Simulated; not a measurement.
# PtBa2Br6, PBE: a self-consistent calculation at fixed positions

Program: an electronic-structure code (development build), plane waves with its own PAW datasets. The cell is a known structure type with other elements put in, at an estimated volume. It was generated, and needn't be a real material.

## Input

Lengths are in Å, energies in eV and positions fractional. Keys for the starting density, mixing and convergence are left out.

```yaml
crystal:
  lattice:
    - [0.0, 5.121763, 5.121763]
    - [5.121763, 0.0, 5.121763]
    - [5.121763, 5.121763, 0.0]
  atoms:
    - { symbol: Pt, position: [0.0, 0.0, 0.0] }
    - { symbol: Ba, position: [0.25, 0.25, 0.25] }
    - { symbol: Ba, position: [0.75, 0.75, 0.75] }
    - { symbol: Br, position: [0.76, 0.24, 0.24] }
    - { symbol: Br, position: [0.24, 0.76, 0.24] }
    - { symbol: Br, position: [0.24, 0.76, 0.76] }
    - { symbol: Br, position: [0.76, 0.24, 0.76] }
    - { symbol: Br, position: [0.24, 0.24, 0.76] }
    - { symbol: Br, position: [0.76, 0.76, 0.24] }
kpoints:
  mp_grid: { grid: [3, 3, 3], shift: [0.0, 0.0, 0.0] }
magnetization:
  spin_polarized: false
scf:
  occupations: { method: fermi_dirac }
  lower_state_search: "off"
hamiltonian:
  pseudopotentials: { kind: paw }
  xc: pbe
basis:
  ecutwfc: 420
```

## Result

- Free energy: -41132.6971 eV per cell, -4570.2997 eV per atom (its zero depends on the PAW datasets)
- Energy extrapolated to zero smearing: -41132.6251 eV per cell
- Valence electrons: 80
- k-points at the start of the run: 4
- Spin: not polarised

Electrons near each atom are the smooth valence density's integral over a sphere (radii in Å: Pt 1.40, Ba 1.40, Br 1.40). The spheres may overlap, only waves up to 11 Å⁻¹ are summed, and the values aren't ionic charges.

| Atom | Electrons |
|---|---|
| Pt 1 | 17.30 |
| Ba 2 | 7.26 |
| Ba 3 | 7.26 |
| Br 4 | 6.18 |
| Br 5 | 6.18 |
| Br 6 | 6.18 |
| Br 7 | 6.18 |
| Br 8 | 6.18 |
| Br 9 | 6.18 |

Long-wave Fourier components of the smooth valence density, as its integral over the cell times exp(-iG·r), in electrons:

| h k l | d, Å | Re | Im |
|---|---|---|---|
| 0 0 1 | 5.914 | 17.6 | 0.00 |
| 0 1 0 | 5.914 | 17.6 | 0.00 |
| 1 0 0 | 5.914 | 17.6 | 0.00 |
| 1 1 1 | 5.914 | 17.6 | 0.00 |
| 0 1 1 | 5.122 | 12.7 | 0.00 |
| 1 0 1 | 5.122 | 12.7 | 0.00 |
| 1 1 0 | 5.122 | 12.7 | 0.00 |
| 0 1 -1 | 3.622 | 14.0 | 0.00 |
| 1 0 -1 | 3.622 | 14.0 | 0.00 |
| 1 1 2 | 3.622 | 14.0 | 0.00 |
| 1 -1 0 | 3.622 | 14.0 | 0.00 |
| 1 2 1 | 3.622 | 14.0 | 0.00 |
| 2 1 1 | 3.622 | 14.0 | 0.00 |
| 0 1 2 | 3.088 | 10.8 | 0.00 |

This state isn't known to be the ground state.
